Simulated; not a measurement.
# LiF, PBE: a self-consistent calculation at fixed positions

Program: an electronic-structure code (development build), plane waves with its own PAW datasets. The cell matches entry 1010990 of the Crystallography Open Database, at 0.969 times its volume per atom.

## Input

Lengths are in Å, energies in eV and positions fractional. Keys for the starting density, mixing and convergence are left out.

```yaml
crystal:
  lattice:
    - [0.0, 1.9928, 1.9928]
    - [1.9928, 0.0, 1.9928]
    - [1.9928, 1.9928, 0.0]
  atoms:
    - { symbol: Li, position: [0.0, 0.0, 0.0] }
    - { symbol: F, position: [0.5, 0.5, 0.5] }
kpoints:
  mp_grid: { grid: [8, 8, 8], shift: [0.0, 0.0, 0.0] }
magnetization:
  spin_polarized: false
scf:
  occupations: { method: fermi_dirac }
  lower_state_search: "off"
hamiltonian:
  pseudopotentials: { kind: paw }
  xc: pbe
basis:
  ecutwfc: 420
```

## Result

- Free energy: -1016.1568 eV per cell, -508.0784 eV per atom (its zero depends on the PAW datasets)
- Energy extrapolated to zero smearing: -1016.1568 eV per cell
- Valence electrons: 10
- k-points at the start of the run: 29
- Spin: not polarised

Electrons near each atom are the smooth valence density's integral over a sphere (radii in Å: Li 1.40, F 0.96). The spheres may overlap, only waves up to 11 Å⁻¹ are summed, and the values aren't ionic charges.

| Atom | Electrons |
|---|---|
| Li 1 | 3.78 |
| F 2 | 6.77 |

Long-wave Fourier components of the smooth valence density, as its integral over the cell times exp(-iG·r), in electrons:

| h k l | d, Å | Re | Im |
|---|---|---|---|
| 0 1 0 | 2.301 | -2.98 | 0.00 |
| 1 0 0 | 2.301 | -2.98 | 0.00 |
| 1 1 1 | 2.301 | -2.98 | 0.00 |
| 0 0 1 | 2.301 | -2.98 | 0.00 |
| 0 1 1 | 1.993 | 5.50 | 0.00 |
| 1 0 1 | 1.993 | 5.50 | 0.00 |
| 1 1 0 | 1.993 | 5.50 | 0.00 |
| 1 1 2 | 1.409 | 3.51 | 0.00 |
| 1 2 1 | 1.409 | 3.51 | 0.00 |
| 1 -1 0 | 1.409 | 3.51 | 0.00 |
| 2 1 1 | 1.409 | 3.51 | 0.00 |
| 0 1 -1 | 1.409 | 3.51 | 0.00 |
| 1 0 -1 | 1.409 | 3.51 | 0.00 |
| 0 1 2 | 1.202 | -0.70 | 0.00 |

This state isn't known to be the ground state.
